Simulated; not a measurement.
# Na2Sn2Sb2, PBEsol with spin-orbit coupling: a self-consistent calculation at fixed positions

Program: an electronic-structure code (development build), plane waves with its own PAW datasets. The cell is a known structure type with other elements put in, at an estimated volume. It was generated, and needn't be a real material.

## Input

Lengths are in Å, energies in eV and positions fractional. Keys for the starting density, mixing and convergence are left out.

```yaml
crystal:
  lattice:
    - [2.021129, 3.500697, 0.0]
    - [-2.021129, 3.500697, 0.0]
    - [0.0, 0.0, 12.211334]
  atoms:
    - { symbol: Na, position: [0.3333, 0.3334, 0.7018] }
    - { symbol: Na, position: [0.6666, 0.6667, 0.2018] }
    - { symbol: Sn, position: [0.0, 0.0, 0.0] }
    - { symbol: Sn, position: [0.0, 0.0, 0.5] }
    - { symbol: Sb, position: [0.3333, 0.3334, 0.3923] }
    - { symbol: Sb, position: [0.6666, 0.6667, 0.8923] }
kpoints:
  mp_grid: { grid: [5, 5, 2], shift: [0.0, 0.0, 0.5] }
magnetization:
  noncollinear: true
  spin_orbit: true
scf:
  occupations: { method: fermi_dirac }
hamiltonian:
  pseudopotentials: { kind: paw_fr }
  xc: pbesol
basis:
  ecutwfc: 420
```

## Result

- Free energy: -27676.9277 eV per cell, -4612.8213 eV per atom (its zero depends on the PAW datasets)
- Energy extrapolated to zero smearing: -27676.9182 eV per cell
- Valence electrons: 76
- k-points at the start of the run: 15
- Spin: spinor wavefunctions, with every site's spin moment under 0.01 μB

Electrons near each atom are the smooth valence density's integral over a sphere (radii in Å: Na 1.40, Sn 1.40, Sb 1.40). The spheres may overlap, only waves up to 11 Å⁻¹ are summed, and the values aren't ionic charges.

| Atom | Electrons |
|---|---|
| Na 1 | 8.21 |
| Na 2 | 8.21 |
| Sn 3 | 12.44 |
| Sn 4 | 12.44 |
| Sb 5 | 13.35 |
| Sb 6 | 13.35 |

Long-wave Fourier components of the smooth valence density, as its integral over the cell times exp(-iG·r), in electrons:

| h k l | d, Å | Re | Im |
|---|---|---|---|
| 0 0 2 | 6.106 | 16.3 | 16.0 |
| 0 1 0 | 3.501 | 1.48 | 0.01 |
| 1 0 0 | 3.501 | 1.48 | -0.01 |
| 1 1 0 | 3.501 | 1.48 | 0.00 |
| 0 1 1 | 3.365 | 0.81 | 16.8 |
| 0 1 -1 | 3.365 | -0.80 | 16.8 |
| 1 0 1 | 3.365 | 0.80 | 16.8 |
| 1 0 -1 | 3.365 | -0.81 | 16.8 |
| 1 1 1 | 3.365 | -0.81 | -16.8 |
| 1 1 -1 | 3.365 | 0.81 | -16.8 |
| 0 0 4 | 3.053 | 4.79 | 20.0 |
| 0 1 2 | 3.037 | 20.0 | -5.09 |
| 0 1 -2 | 3.037 | 20.1 | 5.09 |
| 1 0 2 | 3.037 | 20.1 | -5.09 |

This state isn't known to be the ground state.
